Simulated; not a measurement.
# Cu2Bi2Ba2, a composed functional: a self-consistent calculation at fixed positions

Program: an electronic-structure code (development build), plane waves with its own PAW datasets. The cell is strained, with displaced atoms. It was generated, and needn't be a real material.

## Input

Lengths are in Å, energies in eV and positions fractional. Keys for the starting density, mixing and convergence are left out.

```yaml
crystal:
  lattice:
    - [4.714436, -0.089726, 0.06533]
    - [-2.434923, 4.122079, 0.037335]
    - [0.130466, 0.161417, 9.544167]
  atoms:
    - { symbol: Cu, position: [0.303298, 0.634135, 0.745384] }
    - { symbol: Cu, position: [0.655028, 0.333951, 0.226349] }
    - { symbol: Bi, position: [0.324602, 0.686986, 0.243492] }
    - { symbol: Bi, position: [0.673735, 0.327656, 0.749563] }
    - { symbol: Ba, position: [0.014896, 0.95278, 0.982034] }
    - { symbol: Ba, position: [0.017419, 0.032487, 0.500175] }
kpoints:
  mp_grid: { grid: [5, 5, 2], shift: [0.0, 0.5, 0.5] }
magnetization:
  spin_polarized: false
scf:
  occupations: { method: gaussian, width: 0.0108 }
  lower_state_search: "off"
hamiltonian:
  pseudopotentials: { kind: paw }
  xc: { exchange: r2scan, correlation: pbe }
basis:
  ecutwfc: 500
```

## Result

- Free energy: -50011.0754 eV per cell, -8335.1792 eV per atom (its zero depends on the PAW datasets)
- Energy extrapolated to zero smearing: -50011.0754 eV per cell
- Valence electrons: 88
- k-points at the start of the run: 25
- Spin: not polarised

Electrons near each atom are the smooth valence density's integral over a sphere (radii in Å: Cu 1.40, Bi 1.40, Ba 1.40). The spheres may overlap, only waves up to 11 Å⁻¹ are summed, and the values aren't ionic charges.

| Atom | Electrons |
|---|---|
| Cu 1 | 18.43 |
| Cu 2 | 18.38 |
| Bi 3 | 13.02 |
| Bi 4 | 13.06 |
| Ba 5 | 7.37 |
| Ba 6 | 7.35 |

Long-wave Fourier components of the smooth valence density, as the integral over the cell of the density times exp(-iG·r), in electrons:

| h k l | d, Å | Re | Im |
|---|---|---|---|
| 0 0 1 | 9.537 | 2.69 | 1.16 |
| 0 0 2 | 4.769 | -43.9 | -5.60 |
| 1 -1 0 | 4.148 | -17.6 | -2.69 |
| 0 1 0 | 4.073 | -17.8 | -1.04 |
| 1 0 0 | 4.011 | -13.6 | -3.00 |
| 1 -1 1 | 3.814 | -13.6 | -4.17 |
| 0 1 1 | 3.794 | -8.94 | -2.57 |
| 1 -1 -1 | 3.794 | 10.9 | -4.87 |
| 1 0 1 | 3.753 | 9.23 | 6.16 |
| 0 1 -1 | 3.700 | 6.83 | 3.28 |
| 1 0 -1 | 3.644 | -12.1 | -1.94 |
| 0 0 3 | 3.179 | -6.32 | -0.22 |
| 0 1 2 | 3.152 | 28.5 | 5.05 |
| 1 -1 2 | 3.141 | 28.1 | 2.94 |

This state isn't known to be the ground state.
